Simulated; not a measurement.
# Rh4Ge4, PBE0: a self-consistent calculation at fixed positions

Program: an electronic-structure code (development build), plane waves with its own PAW datasets. The cell is strained, with displaced atoms. It was generated, and needn't be a real material.

## Input

Lengths are in Å, energies in eV and positions fractional. Keys for the starting density, mixing and convergence are left out.

```yaml
crystal:
  lattice:
    - [6.52692, -0.030993, -0.081675]
    - [-0.027263, 5.867781, -0.025812]
    - [-0.040964, -0.014718, 3.241164]
  atoms:
    - { symbol: Rh, position: [0.208134, 0.013268, 0.266012] }
    - { symbol: Rh, position: [0.796918, 0.994216, 0.766763] }
    - { symbol: Rh, position: [0.707424, 0.492233, 0.723251] }
    - { symbol: Rh, position: [0.295, 0.514376, 0.247806] }
    - { symbol: Ge, position: [0.553326, 0.192599, 0.258994] }
    - { symbol: Ge, position: [0.427304, 0.808951, 0.738055] }
    - { symbol: Ge, position: [0.080697, 0.298378, 0.760324] }
    - { symbol: Ge, position: [0.944416, 0.686935, 0.258533] }
kpoints:
  mp_grid: { grid: [2, 2, 4], shift: [0, 0, 0] }
magnetization:
  spin_polarized: false
scf:
  occupations: { method: fermi_dirac }
hamiltonian:
  pseudopotentials: { kind: paw }
  xc: pbe0
basis:
  ecutwfc: 420
```

## Result

The hybrid ran on the mesh above. Its free energy and density were then corrected to a 3×3×6 mesh, by adding the change that a PBE run showed between the two meshes.

- Free energy: -42805.3252 eV per cell, -5350.6656 eV per atom (its zero depends on the PAW datasets)
- Valence electrons: 124
- k-points at the start of the run: 12
- Spin: not polarised

Electrons near each atom are the smooth valence density's integral over a sphere (radii in Å: Rh 1.40, Ge 1.40). The spheres may overlap, only waves up to 11 Å⁻¹ are summed, and the values aren't ionic charges.

| Atom | Electrons |
|---|---|
| Rh 1 | 16.60 |
| Rh 2 | 16.39 |
| Rh 3 | 16.41 |
| Rh 4 | 16.57 |
| Ge 5 | 13.14 |
| Ge 6 | 13.20 |
| Ge 7 | 13.22 |
| Ge 8 | 13.14 |

Long-wave Fourier components of the smooth valence density, as its integral over the cell times exp(-iG·r), in electrons:

| h k l | d, Å | Re | Im |
|---|---|---|---|
| 1 0 0 | 6.525 | -0.24 | -3.30 |
| 0 1 0 | 5.867 | 0.37 | -0.52 |
| 1 -1 0 | 4.384 | 0.56 | -1.10 |
| 1 1 0 | 4.342 | -0.33 | 0.05 |
| 2 0 0 | 3.263 | -12.0 | 0.56 |
| 0 0 1 | 3.240 | -2.93 | -0.21 |
| 0 2 0 | 2.934 | 13.1 | -3.08 |
| 1 0 -1 | 2.932 | 26.7 | -0.44 |
| 1 0 1 | 2.873 | -22.8 | 0.24 |
| 2 -1 0 | 2.863 | 27.3 | 0.55 |
| 0 1 -1 | 2.848 | 0.90 | -2.00 |
| 2 1 0 | 2.840 | -26.1 | 1.43 |
| 0 1 1 | 2.826 | 1.44 | 0.05 |
| 1 -2 0 | 2.685 | -4.48 | 3.59 |

This state isn't known to be the ground state.
